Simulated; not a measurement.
# Bi4Pd2, a composed functional: a self-consistent calculation at fixed positions

Program: an electronic-structure code (development build), plane waves with its own PAW datasets. The cell matches entry 9012855 of the Crystallography Open Database, at 0.972 times its volume per atom.

## Input

Lengths are in Å, energies in eV and positions fractional. Keys for the starting density, mixing and convergence are left out.

```yaml
crystal:
  lattice:
    - [6.30927848, 2.10474361, 0.0]
    - [6.30927848, -2.10474361, 0.0]
    - [1.22208842, 0.0, -5.47629525]
  atoms:
    - { symbol: Bi, position: [0.156, 0.156, 0.679] }
    - { symbol: Bi, position: [0.844, 0.844, 0.321] }
    - { symbol: Bi, position: [0.576, 0.576, 0.204] }
    - { symbol: Bi, position: [0.424, 0.424, 0.796] }
    - { symbol: Pd, position: [0.226, 0.226, 0.18] }
    - { symbol: Pd, position: [0.774, 0.774, 0.82] }
kpoints:
  mp_grid: { grid: [5, 5, 4], shift: [0.0, 0.0, 0.5] }
magnetization:
  spin_polarized: false
scf:
  occupations: { method: fermi_dirac }
  lower_state_search: "off"
hamiltonian:
  pseudopotentials: { kind: paw }
  xc: { exchange: pbe, correlation: lda }
basis:
  ecutwfc: 420
```

## Result

- Free energy: -64028.5116 eV per cell, -10671.4186 eV per atom (its zero depends on the PAW datasets)
- Energy extrapolated to zero smearing: -64028.4646 eV per cell
- Valence electrons: 96
- k-points at the start of the run: 30
- Spin: not polarised

Electrons near each atom are the smooth valence density's integral over a sphere (radii in Å: Bi 1.40, Pd 1.40). The spheres may overlap, only waves up to 11 Å⁻¹ are summed, and the values aren't ionic charges.

| Atom | Electrons |
|---|---|
| Bi 1 | 12.90 |
| Bi 2 | 12.90 |
| Bi 3 | 12.89 |
| Bi 4 | 12.89 |
| Pd 5 | 17.48 |
| Pd 6 | 17.48 |

Long-wave Fourier components of the smooth valence density, as its integral over the cell times exp(-iG·r), in electrons:

| h k l | d, Å | Re | Im |
|---|---|---|---|
| 1 1 0 | 6.158 | -25.8 | 0.00 |
| 0 0 1 | 5.476 | 9.82 | 0.00 |
| 1 1 1 | 4.622 | -11.6 | 0.00 |
| 0 1 0 | 3.983 | -2.50 | 0.00 |
| 1 0 0 | 3.983 | -2.50 | 0.00 |
| 1 1 -1 | 3.711 | 1.65 | 0.00 |
| 0 1 1 | 3.335 | -8.83 | 0.00 |
| 1 0 1 | 3.335 | -8.83 | 0.00 |
| 0 1 -1 | 3.119 | -4.56 | 0.00 |
| 1 0 -1 | 3.119 | -4.56 | 0.00 |
| 2 2 0 | 3.079 | 2.74 | 0.00 |
| 2 2 1 | 2.975 | -0.70 | 0.00 |
| 1 2 0 | 2.939 | -27.4 | 0.00 |
| 2 1 0 | 2.939 | -27.4 | 0.00 |

This state isn't known to be the ground state.
